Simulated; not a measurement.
# CdY, PBE0: a self-consistent calculation at fixed positions

Program: an electronic-structure code (development build), plane waves with its own PAW datasets. The cell is a known structure type with other elements put in, then strained and with its atoms displaced. It was generated, and needn't be a real material.

## Input

Lengths are in Å, energies in eV and positions fractional. Keys for the starting density, mixing and convergence are left out.

```yaml
crystal:
  lattice:
    - [3.567633, 0.051113, 0.011307]
    - [0.051113, 3.547164, -0.023626]
    - [0.011307, -0.023626, 3.660776]
  atoms:
    - { symbol: Cd, position: [0.993722, 0.003518, 0.994317] }
    - { symbol: "Y", position: [0.461031, 0.512202, 0.482537] }
kpoints:
  mp_grid: { grid: [3, 3, 3], shift: [0, 0, 0] }
magnetization:
  spin_polarized: false
scf:
  occupations: { method: fermi_dirac }
hamiltonian:
  pseudopotentials: { kind: paw }
  xc: pbe0
basis:
  ecutwfc: 420
```

## Result

The hybrid ran on the mesh above. Its free energy and density were then corrected to a 5×5×5 mesh, by adding the change that a PBE run showed between the two meshes.

- Free energy: -12108.8552 eV per cell, -6054.4276 eV per atom (its zero depends on the PAW datasets)
- Valence electrons: 31
- k-points at the start of the run: 14
- Spin: not polarised

Electrons near each atom are the smooth valence density's integral over a sphere (radii in Å: Cd 1.40, Y 1.40). The spheres may overlap, only waves up to 11 Å⁻¹ are summed, and the values aren't ionic charges.

| Atom | Electrons |
|---|---|
| Cd 1 | 18.96 |
| Y 2 | 8.88 |

Long-wave Fourier components of the smooth valence density, as the integral over the cell of the density times exp(-iG·r), in electrons:

| h k l | d, Å | Re | Im |
|---|---|---|---|
| 0 0 1 | 3.660 | 8.83 | -0.16 |
| 1 0 0 | 3.567 | 8.94 | -0.93 |
| 0 1 0 | 3.546 | 8.76 | 0.15 |
| 0 1 -1 | 2.564 | 16.1 | -1.47 |
| 1 0 1 | 2.563 | 15.8 | 2.35 |
| 1 1 0 | 2.551 | 16.0 | 0.91 |
| 1 0 -1 | 2.546 | 16.0 | 0.61 |
| 0 1 1 | 2.530 | 16.0 | 0.30 |
| 1 -1 0 | 2.479 | 15.4 | 1.99 |
| 1 1 -1 | 2.098 | 6.49 | -0.36 |
| 1 1 1 | 2.088 | 6.57 | -0.36 |
| 1 -1 1 | 2.066 | 6.64 | -0.38 |
| 1 -1 -1 | 2.040 | 6.42 | -0.39 |
| 0 0 2 | 1.830 | 10.4 | 1.09 |

This state isn't known to be the ground state.
